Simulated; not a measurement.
# LaO3Al, PBE with spin-orbit coupling: a self-consistent calculation at fixed positions

Program: an electronic-structure code (development build), plane waves with its own PAW datasets. The cell is strained, with displaced atoms. It was generated, and needn't be a real material.

## Input

Lengths are in Å, energies in eV and positions fractional. Keys for the starting density, mixing and convergence are left out.

```yaml
crystal:
  lattice:
    - [3.807208, -0.104645, -0.003183]
    - [-0.104645, 3.773832, -0.107407]
    - [-0.003183, -0.107407, 3.796227]
  atoms:
    - { symbol: La, position: [0.490458, 0.491512, 0.514251] }
    - { symbol: O, position: [0.510026, 0.000119, 0.999845] }
    - { symbol: O, position: [0.995662, 0.49416, 0.998005] }
    - { symbol: O, position: [0.985424, 0.002497, 0.506659] }
    - { symbol: Al, position: [0.998573, 0.994698, 0.997521] }
kpoints:
  mp_grid: { grid: [5, 5, 5], shift: [0.5, 0.5, 0.5] }
magnetization:
  noncollinear: true
  spin_orbit: true
scf:
  occupations: { method: fermi_dirac, width: 0.0221 }
hamiltonian:
  pseudopotentials: { kind: paw_fr }
  xc: pbe
basis:
  ecutwfc: 420
```

## Result

- Free energy: -8503.9012 eV per cell, -1700.7802 eV per atom (its zero depends on the PAW datasets)
- Energy extrapolated to zero smearing: -8503.9012 eV per cell
- Valence electrons: 32
- k-points at the start of the run: 63
- Spin: spinor wavefunctions, with every site's spin moment under 0.01 μB

Electrons near each atom are the smooth valence density's integral over a sphere (radii in Å: La 1.40, O 0.95, Al 1.40). The spheres may overlap, only waves up to 11 Å⁻¹ are summed, and the values aren't ionic charges.

| Atom | Electrons |
|---|---|
| La 1 | 8.19 |
| O 2 | 5.80 |
| O 3 | 5.81 |
| O 4 | 5.80 |
| Al 5 | 4.05 |

Long-wave Fourier components of the smooth valence density, as the integral over the cell of the density times exp(-iG·r), in electrons:

| h k l | d, Å | Re | Im |
|---|---|---|---|
| 1 0 0 | 3.803 | 0.48 | 0.61 |
| 0 0 1 | 3.792 | 0.51 | 0.81 |
| 0 1 0 | 3.765 | 0.51 | -0.54 |
| 1 -1 0 | 2.753 | -0.57 | 0.79 |
| 0 1 -1 | 2.751 | -0.59 | 0.27 |
| 1 0 -1 | 2.691 | -0.65 | 0.26 |
| 1 0 1 | 2.680 | -0.67 | 0.14 |
| 1 1 0 | 2.604 | -0.83 | 0.68 |
| 0 1 1 | 2.599 | -0.81 | -0.06 |
| 1 -1 1 | 2.270 | -13.0 | 0.17 |
| 1 1 -1 | 2.190 | -12.3 | -0.75 |
| 1 -1 -1 | 2.188 | -12.3 | -0.40 |
| 1 1 1 | 2.106 | -11.6 | -0.19 |
| 2 0 0 | 1.901 | 9.45 | 0.45 |

This state isn't known to be the ground state.
